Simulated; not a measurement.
# Mg7F16, r2SCAN: a self-consistent calculation at fixed positions

Program: an electronic-structure code (development build), plane waves with its own PAW datasets. The cell is a crystal's, with a point defect. It was generated, and needn't be a real material.

## Input

Lengths are in Å, energies in eV and positions fractional. Keys for the starting density, mixing and convergence are left out.

```yaml
crystal:
  lattice:
    - [4.670255, 4.670255, 0.0]
    - [-4.670255, 4.670255, 0.0]
    - [0.0, 0.0, 6.1647366]
  atoms:
    - { symbol: Mg, position: [0.0, 0.0, 0.5] }
    - { symbol: Mg, position: [0.5, 0.5, 0.0] }
    - { symbol: Mg, position: [0.5, 0.5, 0.5] }
    - { symbol: Mg, position: [0.5, 0.0, 0.25] }
    - { symbol: Mg, position: [0.5, 0.0, 0.75] }
    - { symbol: Mg, position: [0.0, 0.5, 0.25] }
    - { symbol: Mg, position: [0.0, 0.5, 0.75] }
    - { symbol: F, position: [0.312201476, 0.0, 0.0], spin: 0.3333 }
    - { symbol: F, position: [0.304, 0.0, 0.5] }
    - { symbol: F, position: [0.804, 0.5, 0.0] }
    - { symbol: F, position: [0.804, 0.5, 0.5] }
    - { symbol: F, position: [0.687798524, 0.0, 0.0], spin: 0.3333 }
    - { symbol: F, position: [0.696, 0.0, 0.5] }
    - { symbol: F, position: [0.196, 0.5, 0.0] }
    - { symbol: F, position: [0.196, 0.5, 0.5] }
    - { symbol: F, position: [0.5, 0.696, 0.25] }
    - { symbol: F, position: [0.5, 0.696, 0.75] }
    - { symbol: F, position: [0.0, 0.201274967, 0.256728274], spin: 0.3333 }
    - { symbol: F, position: [0.0, 0.201274967, 0.743271726], spin: 0.3333 }
    - { symbol: F, position: [0.5, 0.304, 0.25] }
    - { symbol: F, position: [0.5, 0.304, 0.75] }
    - { symbol: F, position: [0.0, 0.798725033, 0.256728274], spin: 0.3333 }
    - { symbol: F, position: [0.0, 0.798725033, 0.743271726], spin: 0.3333 }
kpoints:
  mp_grid: { grid: [3, 3, 3], shift: [0.0, 0.0, 0.0] }
magnetization:
  spin_polarized: true
scf:
  occupations: { method: fermi_dirac, width: 0.0941 }
hamiltonian:
  pseudopotentials: { kind: paw }
  xc: r2scan
basis:
  ecutwfc: 500
```

## Result

- Free energy: -26472.3496 eV per cell, -1150.9717 eV per atom (its zero depends on the PAW datasets)
- Energy extrapolated to zero smearing: -26472.2102 eV per cell
- Valence electrons: 182
- k-points at the start of the run: 8
- Spin: collinear
- Total spin moment of the cell: about 2.0 μB

Electrons near each atom are the smooth valence density's integral over a sphere (radii in Å: Mg 1.40, F 0.96). The spheres may overlap, only waves up to 11 Å⁻¹ are summed, and the values aren't ionic charges. The spin moments are the program's own, from other spheres that don't overlap.

| Atom | Electrons | Spin moment, μB |
|---|---|---|
| Mg 1 | 9.72 | 0.00 |
| Mg 2 | 9.71 | 0.00 |
| Mg 3 | 9.71 | 0.00 |
| Mg 4 | 9.78 | 0.00 |
| Mg 5 | 9.78 | 0.00 |
| Mg 6 | 9.79 | 0.00 |
| Mg 7 | 9.79 | 0.00 |
| F 8 | 6.63 | 0.32 |
| F 9 | 6.78 | 0.03 |
| F 10 | 6.78 | 0.04 |
| F 11 | 6.78 | 0.04 |
| F 12 | 6.63 | 0.32 |
| F 13 | 6.78 | 0.03 |
| F 14 | 6.78 | 0.04 |
| F 15 | 6.78 | 0.04 |
| F 16 | 6.80 | 0.01 |
| F 17 | 6.80 | 0.01 |
| F 18 | 6.65 | 0.26 |
| F 19 | 6.65 | 0.26 |
| F 20 | 6.80 | 0.01 |
| F 21 | 6.80 | 0.01 |
| F 22 | 6.65 | 0.26 |
| F 23 | 6.65 | 0.26 |

Long-wave Fourier components of the smooth valence density, as its integral over the cell times exp(-iG·r), in electrons:

| h k l | d, Å | Re | Im |
|---|---|---|---|
| 1 0 0 | 6.605 | -9.53 | 0.00 |
| 0 1 0 | 6.605 | -9.80 | 0.00 |
| 0 0 1 | 6.165 | -9.88 | 0.00 |
| 1 1 0 | 4.670 | -9.59 | 0.00 |
| 1 -1 0 | 4.670 | -9.59 | 0.00 |
| 1 0 1 | 4.507 | -9.72 | 0.00 |
| 1 0 -1 | 4.507 | -9.72 | 0.00 |
| 0 1 1 | 4.507 | -8.52 | 0.00 |
| 0 1 -1 | 4.507 | -8.52 | 0.00 |
| 1 1 1 | 3.723 | -8.46 | 0.00 |
| 1 1 -1 | 3.723 | -8.46 | 0.00 |
| 1 -1 1 | 3.723 | -8.46 | 0.00 |
| 1 -1 -1 | 3.723 | -8.46 | 0.00 |
| 2 0 0 | 3.302 | 62.4 | 0.00 |

This state isn't known to be the ground state.
